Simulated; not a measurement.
# Rh6P4Mg, PBE: a self-consistent calculation at fixed positions

Program: an electronic-structure code (development build), plane waves with its own PAW datasets. The cell is strained, with displaced atoms. It was generated, and needn't be a real material.

## Input

Lengths are in Å, energies in eV and positions fractional. Keys for the starting density, mixing and convergence are left out.

```yaml
crystal:
  lattice:
    - [3.448399, 6.10452, 0.03097]
    - [-3.450612, 6.105798, 0.000507]
    - [0.015251, 0.009098, 3.640172]
  atoms:
    - { symbol: Rh, position: [0.202369, 0.567286, 0.52791] }
    - { symbol: Rh, position: [0.692522, 0.129624, 0.487542] }
    - { symbol: Rh, position: [0.178246, 0.170845, 0.449657] }
    - { symbol: Rh, position: [0.575893, 0.853795, 0.988266] }
    - { symbol: Rh, position: [0.923392, 0.558569, 0.033479] }
    - { symbol: Rh, position: [0.514298, 0.555244, 0.985375] }
    - { symbol: P, position: [0.289328, 0.354215, 0.978981] }
    - { symbol: Mg, position: [0.008668, 0.956566, 0.08817] }
    - { symbol: P, position: [0.828722, 0.384087, 0.532498] }
    - { symbol: P, position: [0.381936, 0.819944, 0.557142] }
    - { symbol: P, position: [0.854819, 0.795705, 0.396111] }
kpoints:
  mp_grid: { grid: [3, 3, 5], shift: [0.5, 0.5, 0.0] }
magnetization:
  spin_polarized: false
scf:
  occupations: { method: gaussian, width: 0.045 }
  lower_state_search: "off"
hamiltonian:
  pseudopotentials: { kind: paw }
  xc: pbe
basis:
  ecutwfc: 420
```

## Result

- Free energy: -43364.0028 eV per cell, -3942.1821 eV per atom (its zero depends on the PAW datasets)
- Energy extrapolated to zero smearing: -43364.0016 eV per cell
- Valence electrons: 132
- k-points at the start of the run: 23
- Spin: not polarised

Electrons near each atom are the smooth valence density's integral over a sphere (radii in Å: Rh 1.40, P 1.39, Mg 1.40). The spheres may overlap, only waves up to 11 Å⁻¹ are summed, and the values aren't ionic charges.

| Atom | Electrons |
|---|---|
| Rh 1 | 16.97 |
| Rh 2 | 16.59 |
| Rh 3 | 16.77 |
| Rh 4 | 16.98 |
| Rh 5 | 17.36 |
| Rh 6 | 16.63 |
| P 7 | 5.42 |
| Mg 8 | 9.39 |
| P 9 | 5.13 |
| P 10 | 5.49 |
| P 11 | 6.60 |

Long-wave Fourier components of the smooth valence density, as its integral over the cell times exp(-iG·r), in electrons:

| h k l | d, Å | Re | Im |
|---|---|---|---|
| 1 1 0 | 6.105 | -9.14 | 2.38 |
| 0 1 0 | 6.007 | -9.02 | 8.44 |
| 1 0 0 | 6.005 | -0.01 | 1.07 |
| 0 0 1 | 3.640 | 2.70 | -7.11 |
| 1 2 0 | 3.506 | 1.13 | -7.68 |
| 2 1 0 | 3.505 | -12.9 | 7.13 |
| 1 -1 0 | 3.449 | 1.77 | 16.7 |
| 1 1 1 | 3.134 | -6.92 | -16.3 |
| 1 0 1 | 3.127 | -8.77 | 7.43 |
| 0 1 -1 | 3.120 | -8.93 | 34.1 |
| 1 1 -1 | 3.119 | -5.33 | -19.2 |
| 0 1 1 | 3.106 | -14.1 | 21.0 |
| 1 0 -1 | 3.099 | -11.3 | 26.1 |
| 2 2 0 | 3.053 | 5.93 | 21.7 |

This state isn't known to be the ground state.
